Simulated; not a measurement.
# RuNaO2MgN2Be2, PBE: a self-consistent calculation at fixed positions

Program: an electronic-structure code (development build), plane waves with its own PAW datasets. The cell is a stack of two films. It was generated, and needn't be a real material.

## Input

Lengths are in Å, energies in eV and positions fractional. Keys for the starting density, mixing and convergence are left out.

```yaml
crystal:
  lattice:
    - [2.962584, 0.015794, -0.015434]
    - [-0.7203, 5.230531, 0.04325]
    - [-0.02911, 0.041613, 5.721923]
  atoms:
    - { symbol: Ru, position: [0.518669, 0.591436, 0.419762] }
    - { symbol: Na, position: [0.827758, 0.142823, 0.184211] }
    - { symbol: O, position: [0.168542, 0.849146, 0.294571] }
    - { symbol: O, position: [0.504055, 0.46745, 0.081633] }
    - { symbol: Mg, position: [0.315289, 0.985974, 0.586743] }
    - { symbol: "N", position: [0.81942, 0.249806, 0.718068] }
    - { symbol: "N", position: [0.285176, 0.695352, 0.845073] }
    - { symbol: Be, position: [0.818659, 0.599219, 0.710631] }
    - { symbol: Be, position: [0.275102, 0.346664, 0.875895] }
kpoints:
  mp_grid: { grid: [6, 4, 3], shift: [0.5, 0.5, 0.5] }
magnetization:
  spin_polarized: false
scf:
  occupations: { method: fermi_dirac }
  lower_state_search: "off"
hamiltonian:
  pseudopotentials: { kind: paw }
  xc: pbe
basis:
  ecutwfc: 420
```

## Result

- Free energy: -11373.8001 eV per cell, -1263.7556 eV per atom (its zero depends on the PAW datasets)
- Energy extrapolated to zero smearing: -11373.7382 eV per cell
- Valence electrons: 61
- k-points at the start of the run: 36
- Spin: not polarised

Electrons near each atom are the smooth valence density's integral over a sphere (radii in Å: Ru 1.40, Na 1.40, O 0.95, Mg 1.40, N 1.02, Be 1.31). The spheres may overlap, only waves up to 11 Å⁻¹ are summed, and the values aren't ionic charges.

| Atom | Electrons |
|---|---|
| Ru 1 | 15.45 |
| Na 2 | 8.72 |
| O 3 | 5.72 |
| O 4 | 5.72 |
| Mg 5 | 10.02 |
| N 6 | 4.91 |
| N 7 | 4.80 |
| Be 8 | 4.16 |
| Be 9 | 4.32 |

Long-wave Fourier components of the smooth valence density, as its integral over the cell times exp(-iG·r), in electrons:

| h k l | d, Å | Re | Im |
|---|---|---|---|
| 0 0 1 | 5.721 | -10.7 | -6.80 |
| 0 1 0 | 5.234 | -3.13 | 4.65 |
| 0 1 1 | 3.891 | -0.68 | -6.25 |
| 0 1 -1 | 3.833 | -4.10 | -10.1 |
| 1 0 0 | 2.937 | -10.4 | -3.37 |
| 0 0 2 | 2.861 | -2.45 | -2.78 |
| 1 -1 0 | 2.718 | -0.75 | 1.70 |
| 1 0 -1 | 2.622 | 1.08 | 4.32 |
| 0 2 0 | 2.617 | 5.63 | -8.91 |
| 1 0 1 | 2.604 | 10.9 | 5.91 |
| 0 1 2 | 2.526 | -18.9 | -6.31 |
| 0 1 -2 | 2.495 | 5.76 | 15.0 |
| 1 -1 -1 | 2.470 | -5.22 | 12.3 |
| 1 -1 1 | 2.440 | 2.22 | -2.24 |

This state isn't known to be the ground state.
